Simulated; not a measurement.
# SrVO3, ωPBEh: a self-consistent calculation at fixed positions

Program: an electronic-structure code (development build), plane waves with its own PAW datasets. The cell is strained, with displaced atoms. It was generated, and needn't be a real material.

## Input

Lengths are in Å, energies in eV and positions fractional. Keys for the starting density, mixing and convergence are left out.

```yaml
crystal:
  lattice:
    - [3.862614, 0.06796, -0.002816]
    - [0.06796, 3.859003, 0.010829]
    - [-0.002816, 0.010829, 3.862177]
  atoms:
    - { symbol: Sr, position: [0.519056, 0.515545, 0.506901] }
    - { symbol: V, position: [0.011696, 0.993152, 0.014218] }
    - { symbol: O, position: [0.552534, 0.992736, 0.967952] }
    - { symbol: O, position: [0.004599, 0.498642, 0.984495] }
    - { symbol: O, position: [0.003912, 0.993477, 0.539212] }
kpoints:
  mp_grid: { grid: [3, 3, 3], shift: [0, 0, 0] }
magnetization:
  spin_polarized: false
scf:
  occupations: { method: fermi_dirac }
hamiltonian:
  pseudopotentials: { kind: paw }
  xc: wpbeh
basis:
  ecutwfc: 420
```

## Result

The hybrid ran on the mesh above. Its free energy and density were then corrected to a 5×5×5 mesh, by adding the change that a PBE run showed between the two meshes.

- Free energy: -8165.9089 eV per cell, -1633.1818 eV per atom (its zero depends on the PAW datasets)
- Valence electrons: 41
- k-points at the start of the run: 14
- Spin: not polarised

Electrons near each atom are the smooth valence density's integral over a sphere (radii in Å: Sr 1.40, V 1.40, O 0.95). The spheres may overlap, only waves up to 11 Å⁻¹ are summed, and the values aren't ionic charges.

| Atom | Electrons |
|---|---|
| Sr 1 | 8.07 |
| V 2 | 13.54 |
| O 3 | 5.79 |
| O 4 | 5.77 |
| O 5 | 5.77 |

Long-wave Fourier components of the smooth valence density, as its integral over the cell times exp(-iG·r), in electrons:

| h k l | d, Å | Re | Im |
|---|---|---|---|
| 0 0 1 | 3.862 | 8.61 | 2.20 |
| 1 0 0 | 3.861 | 8.92 | 1.42 |
| 0 1 0 | 3.857 | 8.61 | 1.40 |
| 1 1 0 | 2.778 | 7.67 | 0.24 |
| 0 1 1 | 2.737 | 7.39 | 0.53 |
| 1 0 -1 | 2.733 | 8.07 | 0.51 |
| 1 0 1 | 2.728 | 7.46 | 0.10 |
| 0 1 -1 | 2.721 | 7.47 | -0.71 |
| 1 -1 0 | 2.682 | 7.49 | 0.48 |
| 1 1 1 | 2.258 | -7.09 | 0.88 |
| 1 1 -1 | 2.252 | -6.65 | 2.07 |
| 1 -1 -1 | 2.208 | -6.38 | 1.51 |
| 1 -1 1 | 2.198 | -6.86 | 0.40 |
| 0 0 2 | 1.931 | 15.3 | -0.81 |

This state isn't known to be the ground state.
